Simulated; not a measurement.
# BiO8Cr2Ni, a composed functional: a self-consistent calculation at fixed positions

Program: an electronic-structure code (development build), plane waves with its own PAW datasets. The cell is a known structure type with other elements put in, then strained and with its atoms displaced. It was generated, and needn't be a real material.

## Input

Lengths are in Å, energies in eV and positions fractional. Keys for the starting density, mixing and convergence are left out.

```yaml
crystal:
  lattice:
    - [-0.029159, 5.037017, 0.065963]
    - [5.106696, -0.029159, 0.05608]
    - [2.473374, 2.42701, -5.912905]
  atoms:
    - { symbol: Bi, position: [0.498746, 0.53352, 0.995085] }
    - { symbol: O, position: [0.189264, 0.32944, 0.836542] }
    - { symbol: O, position: [0.662976, 0.038561, 0.154252] }
    - { symbol: O, position: [0.937441, 0.823951, 0.82414] }
    - { symbol: O, position: [0.155306, 0.816988, 0.150635] }
    - { symbol: Cr, position: [0.981695, 0.012467, 0.006501] }
    - { symbol: O, position: [0.777804, 0.396197, 0.656683] }
    - { symbol: O, position: [0.570111, 0.423991, 0.36602] }
    - { symbol: O, position: [0.542231, 0.928997, 0.669558] }
    - { symbol: O, position: [0.058629, 0.197329, 0.328695] }
    - { symbol: Ni, position: [0.23446, 0.739479, 0.507199] }
    - { symbol: Cr, position: [0.759998, 0.247659, 0.492848] }
kpoints:
  mp_grid: { grid: [4, 4, 3], shift: [0.5, 0.5, 0.0] }
magnetization:
  spin_polarized: false
scf:
  occupations: { method: fermi_dirac }
  lower_state_search: "off"
hamiltonian:
  pseudopotentials: { kind: paw }
  xc:
    exchange: { pbe: { weight: 1.0, kappa: 0.76, mu: 0.1335 } }
    correlation: { pbe: { weight: 1.0, beta: 0.0745 } }
basis:
  ecutwfc: 420
```

## Result

- Free energy: -29208.5658 eV per cell, -2434.0471 eV per atom (its zero depends on the PAW datasets)
- Energy extrapolated to zero smearing: -29208.4149 eV per cell
- Valence electrons: 109
- k-points at the start of the run: 24
- Spin: not polarised

Electrons near each atom are the smooth valence density's integral over a sphere (radii in Å: Bi 1.40, O 0.95, Cr 1.40, Ni 1.38). The spheres may overlap, only waves up to 11 Å⁻¹ are summed, and the values aren't ionic charges.

| Atom | Electrons |
|---|---|
| Bi 1 | 12.45 |
| O 2 | 5.59 |
| O 3 | 5.68 |
| O 4 | 5.53 |
| O 5 | 5.68 |
| Cr 6 | 16.15 |
| O 7 | 5.73 |
| O 8 | 5.73 |
| O 9 | 5.61 |
| O 10 | 5.69 |
| Ni 11 | 16.73 |
| Cr 12 | 17.14 |

Long-wave Fourier components of the smooth valence density, as its integral over the cell times exp(-iG·r), in electrons:

| h k l | d, Å | Re | Im |
|---|---|---|---|
| 0 0 1 | 5.971 | -4.68 | 1.25 |
| 0 1 0 | 4.733 | 4.63 | 0.88 |
| 1 0 0 | 4.684 | 5.74 | 1.20 |
| 0 1 1 | 4.657 | 3.53 | -0.53 |
| 1 0 1 | 4.597 | 2.75 | 0.31 |
| 1 -1 0 | 3.607 | -6.10 | 3.85 |
| 1 1 1 | 3.564 | -7.97 | -4.98 |
| 0 1 -1 | 3.174 | 11.3 | 5.80 |
| 1 0 -1 | 3.163 | 6.15 | -0.30 |
| 1 1 0 | 3.107 | 40.9 | 1.49 |
| 0 1 2 | 3.106 | 6.98 | -3.79 |
| 1 -1 -1 | 3.091 | 40.5 | 4.94 |
| 1 0 2 | 3.084 | 5.00 | 1.50 |
| 1 -1 1 | 3.083 | 39.5 | 3.59 |

This state isn't known to be the ground state.
